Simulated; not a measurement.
# Ta6Sb2, PBE: a self-consistent calculation at fixed positions

Program: an electronic-structure code (development build), plane waves with its own PAW datasets. The cell matches entry 1538657 of the Crystallography Open Database, at 1.027 times its volume per atom.

## Input

Lengths are in Å, energies in eV and positions fractional. Keys for the starting density, mixing and convergence are left out.

```yaml
crystal:
  lattice:
    - [5.31233249, 0.0, 0.0]
    - [0.0, 5.31233249, 0.0]
    - [0.0, 0.0, 5.31233249]
  atoms:
    - { symbol: Ta, position: [0.25, 0.0, 0.5] }
    - { symbol: Ta, position: [0.5, 0.75, 0.0] }
    - { symbol: Ta, position: [0.75, 0.0, 0.5] }
    - { symbol: Ta, position: [0.5, 0.25, 0.0] }
    - { symbol: Ta, position: [0.0, 0.5, 0.75] }
    - { symbol: Ta, position: [0.0, 0.5, 0.25] }
    - { symbol: Sb, position: [0.0, 0.0, 0.0] }
    - { symbol: Sb, position: [0.5, 0.5, 0.5] }
kpoints:
  mp_grid: { grid: [4, 4, 4], shift: [0.5, 0.5, 0.5] }
magnetization:
  spin_polarized: false
scf:
  occupations: { method: fermi_dirac }
  lower_state_search: "off"
hamiltonian:
  pseudopotentials: { kind: paw }
  xc: pbe
basis:
  ecutwfc: 420
```

## Result

- Free energy: -72563.2886 eV per cell, -9070.4111 eV per atom (its zero depends on the PAW datasets)
- Energy extrapolated to zero smearing: -72563.2305 eV per cell
- Valence electrons: 108
- k-points at the start of the run: 4
- Spin: not polarised

Electrons near each atom are the smooth valence density's integral over a sphere (radii in Å: Ta 1.40, Sb 1.40). The spheres may overlap, only waves up to 11 Å⁻¹ are summed, and the values aren't ionic charges.

| Atom | Electrons |
|---|---|
| Ta 1 | 11.31 |
| Ta 2 | 11.31 |
| Ta 3 | 11.31 |
| Ta 4 | 11.31 |
| Ta 5 | 11.31 |
| Ta 6 | 11.31 |
| Sb 7 | 13.39 |
| Sb 8 | 13.39 |

Long-wave Fourier components of the smooth valence density, as its integral over the cell times exp(-iG·r), in electrons:

| h k l | d, Å | Re | Im |
|---|---|---|---|
| 0 1 1 | 3.756 | 4.24 | 0.00 |
| 0 1 -1 | 3.756 | 4.24 | 0.00 |
| 1 0 1 | 3.756 | 4.24 | 0.00 |
| 1 0 -1 | 3.756 | 4.24 | 0.00 |
| 1 1 0 | 3.756 | 4.24 | 0.00 |
| 1 -1 0 | 3.756 | 4.24 | 0.00 |
| 0 0 2 | 2.656 | 27.3 | 0.00 |
| 0 2 0 | 2.656 | 27.3 | 0.00 |
| 2 0 0 | 2.656 | 27.3 | 0.00 |
| 0 1 2 | 2.376 | 18.7 | 0.00 |
| 0 1 -2 | 2.376 | 18.7 | 0.00 |
| 0 2 1 | 2.376 | -18.7 | 0.00 |
| 0 2 -1 | 2.376 | -18.7 | 0.00 |
| 1 0 2 | 2.376 | -18.7 | 0.00 |

This state isn't known to be the ground state.
